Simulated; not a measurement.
# P2Ir2Ba, r2SCAN: a self-consistent calculation at fixed positions

Program: an electronic-structure code (development build), plane waves with its own PAW datasets. The cell is strained, with displaced atoms. It was generated, and needn't be a real material.

## Input

Lengths are in Å, energies in eV and positions fractional. Keys for the starting density, mixing and convergence are left out.

```yaml
crystal:
  lattice:
    - [0.043803, 4.040125, 0.015776]
    - [3.943104, 0.043803, 0.038053]
    - [1.932835, 2.016833, -6.279396]
  atoms:
    - { symbol: P, position: [0.321497, 0.373585, 0.263268] }
    - { symbol: P, position: [0.641641, 0.636845, 0.702412] }
    - { symbol: Ir, position: [0.73273, 0.228375, 0.51401] }
    - { symbol: Ir, position: [0.220209, 0.728317, 0.520158] }
    - { symbol: Ba, position: [0.038222, 0.006347, 0.989716] }
kpoints:
  mp_grid: { grid: [5, 5, 3], shift: [0.0, 0.5, 0.0] }
magnetization:
  spin_polarized: false
scf:
  occupations: { method: fermi_dirac }
  lower_state_search: "off"
hamiltonian:
  pseudopotentials: { kind: paw }
  xc: r2scan
basis:
  ecutwfc: 500
```

## Result

- Free energy: -31384.3652 eV per cell, -6276.8730 eV per atom (its zero depends on the PAW datasets)
- Energy extrapolated to zero smearing: -31384.3183 eV per cell
- Valence electrons: 54
- k-points at the start of the run: 38
- Spin: not polarised

Electrons near each atom are the smooth valence density's integral over a sphere (radii in Å: P 1.39, Ir 1.40, Ba 1.40). The spheres may overlap, only waves up to 11 Å⁻¹ are summed, and the values aren't ionic charges.

| Atom | Electrons |
|---|---|
| P 1 | 4.62 |
| P 2 | 5.35 |
| Ir 3 | 16.23 |
| Ir 4 | 16.21 |
| Ba 5 | 7.41 |

Long-wave Fourier components of the smooth valence density, as the integral over the cell of the density times exp(-iG·r), in electrons:

| h k l | d, Å | Re | Im |
|---|---|---|---|
| 0 0 1 | 6.305 | -23.7 | 3.55 |
| 1 0 0 | 3.855 | 2.91 | -1.41 |
| 1 0 1 | 3.838 | 0.55 | -1.77 |
| 0 1 0 | 3.783 | 1.27 | -0.09 |
| 0 1 1 | 3.742 | 1.24 | -0.13 |
| 0 0 2 | 3.153 | 20.3 | -4.80 |
| 1 0 -1 | 2.924 | 4.98 | -1.25 |
| 0 1 -1 | 2.903 | 6.18 | -0.61 |
| 1 0 2 | 2.902 | 5.58 | 0.46 |
| 1 1 1 | 2.852 | -12.6 | -3.39 |
| 0 1 2 | 2.848 | 6.43 | 0.71 |
| 1 -1 0 | 2.791 | -12.7 | -0.35 |
| 1 1 0 | 2.618 | 18.3 | 4.06 |
| 1 1 2 | 2.580 | 19.1 | 0.76 |

This state isn't known to be the ground state.
